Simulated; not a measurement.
# KScS2, BLYP: a self-consistent calculation at fixed positions

Program: an electronic-structure code (development build), plane waves with its own PAW datasets. The cell matches entry 2020007 of the Crystallography Open Database, at 1.011 times its volume per atom.

## Input

Lengths are in Å, energies in eV and positions fractional. Keys for the starting density, mixing and convergence are left out.

```yaml
crystal:
  lattice:
    - [3.825048, 0.0, 0.0]
    - [-1.912524, 3.312592, 0.0]
    - [0.0, -2.208392, 7.267119]
  atoms:
    - { symbol: K, position: [0.0, 0.0, 0.0] }
    - { symbol: Sc, position: [0.5, 0.0, 0.5] }
    - { symbol: S, position: [0.23113, 0.46226, 0.69339] }
    - { symbol: S, position: [0.76887, 0.53774, 0.30661] }
kpoints:
  mp_grid: { grid: [6, 6, 3], shift: [0.0, 0.5, 0.0] }
magnetization:
  spin_polarized: false
scf:
  occupations: { method: fermi_dirac }
  lower_state_search: "off"
hamiltonian:
  pseudopotentials: { kind: paw }
  xc: blyp
basis:
  ecutwfc: 420
```

## Result

- Free energy: -5505.9299 eV per cell, -1376.4825 eV per atom (its zero depends on the PAW datasets)
- Energy extrapolated to zero smearing: -5505.9299 eV per cell
- Valence electrons: 32
- k-points at the start of the run: 33
- Spin: not polarised

Electrons near each atom are the smooth valence density's integral over a sphere (radii in Å: K 1.40, Sc 1.40, S 1.32). The spheres may overlap, only waves up to 11 Å⁻¹ are summed, and the values aren't ionic charges.

| Atom | Electrons |
|---|---|
| K 1 | 7.88 |
| Sc 2 | 9.51 |
| S 3 | 5.42 |
| S 4 | 5.42 |

Long-wave Fourier components of the smooth valence density, as its integral over the cell times exp(-iG·r), in electrons:

| h k l | d, Å | Re | Im |
|---|---|---|---|
| 0 0 1 | 7.267 | -5.54 | 0.00 |
| 0 0 2 | 3.634 | 7.62 | 0.00 |
| 1 0 0 | 3.275 | -0.50 | 0.00 |
| 1 -1 0 | 3.275 | -0.50 | 0.00 |
| 0 1 -1 | 3.275 | -0.50 | 0.00 |
| 1 0 -1 | 3.170 | 6.08 | 0.00 |
| 1 -1 1 | 3.170 | 6.08 | 0.00 |
| 0 1 0 | 3.170 | 6.08 | 0.00 |
| 0 1 -2 | 2.831 | 15.1 | 0.00 |
| 1 0 1 | 2.831 | 15.1 | 0.00 |
| 1 -1 -1 | 2.831 | 15.1 | 0.00 |
| 1 0 -2 | 2.638 | 1.18 | 0.00 |
| 1 -1 2 | 2.638 | 1.18 | 0.00 |
| 0 1 1 | 2.638 | 1.18 | 0.00 |

This state isn't known to be the ground state.
